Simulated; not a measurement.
# Sc2Al2O2C2Ge, r2SCAN: a self-consistent calculation at fixed positions

Program: an electronic-structure code (development build), plane waves with its own PAW datasets. The cell is a crystal's, with a point defect. It was generated, and needn't be a real material.

## Input

Lengths are in Å, energies in eV and positions fractional. Keys for the starting density, mixing and convergence are left out.

```yaml
crystal:
  lattice:
    - [1.813415, 3.069718, 0.00546]
    - [-1.642414, 2.97099, 0.04338]
    - [-0.173772, -1.926736, 10.818136]
  atoms:
    - { symbol: Sc, position: [0.00686, 0.991143, 0.00197] }
    - { symbol: Sc, position: [0.488846, 0.485064, 0.498645] }
    - { symbol: Al, position: [0.725369, 0.754591, 0.214557] }
    - { symbol: Al, position: [0.25319, 0.274008, 0.785502] }
    - { symbol: O, position: [0.212683, 0.194001, 0.58909] }
    - { symbol: O, position: [0.806493, 0.800654, 0.405807] }
    - { symbol: C, position: [0.627267, 0.601817, 0.85624] }
    - { symbol: C, position: [0.383767, 0.382077, 0.146514] }
    - { symbol: Ge, position: [0.087794, 0.174284, 0.280115] }
kpoints:
  mp_grid: { grid: [6, 6, 2], shift: [0.5, 0.5, 0.0] }
magnetization:
  spin_polarized: false
scf:
  occupations: { method: fermi_dirac }
  lower_state_search: "off"
hamiltonian:
  pseudopotentials: { kind: paw }
  xc: r2scan
basis:
  ecutwfc: 500
```

## Result

- Free energy: -11304.1731 eV per cell, -1256.0192 eV per atom (its zero depends on the PAW datasets)
- Energy extrapolated to zero smearing: -11304.1306 eV per cell
- Valence electrons: 62
- k-points at the start of the run: 36
- Spin: not polarised

Electrons near each atom are the smooth valence density's integral over a sphere (radii in Å: Sc 1.40, Al 1.40, O 0.95, C 1.06, Ge 1.40). The spheres may overlap, only waves up to 11 Å⁻¹ are summed, and the values aren't ionic charges.

| Atom | Electrons |
|---|---|
| Sc 1 | 9.54 |
| Sc 2 | 9.63 |
| Al 3 | 3.80 |
| Al 4 | 2.25 |
| O 5 | 5.70 |
| O 6 | 5.76 |
| C 7 | 3.71 |
| C 8 | 3.76 |
| Ge 9 | 13.78 |

Long-wave Fourier components of the smooth valence density, as its integral over the cell times exp(-iG·r), in electrons:

| h k l | d, Å | Re | Im |
|---|---|---|---|
| 0 0 1 | 10.831 | -6.43 | -13.7 |
| 0 0 2 | 5.416 | 5.94 | 4.68 |
| 0 0 3 | 3.610 | 0.77 | 8.98 |
| 1 0 0 | 3.055 | 7.37 | -5.78 |
| 1 0 -1 | 3.025 | 8.69 | 9.96 |
| 1 1 -1 | 2.999 | 9.49 | -0.13 |
| 1 1 0 | 2.975 | 3.97 | -8.40 |
| 0 1 0 | 2.920 | 3.67 | -8.72 |
| 0 1 -1 | 2.865 | 11.9 | 6.86 |
| 1 0 1 | 2.863 | 4.21 | -6.69 |
| 1 1 -2 | 2.812 | 6.94 | 9.77 |
| 1 0 -2 | 2.790 | 2.96 | 0.26 |
| 0 1 1 | 2.776 | 1.09 | -1.93 |
| 1 1 1 | 2.754 | 3.18 | 1.28 |

This state isn't known to be the ground state.
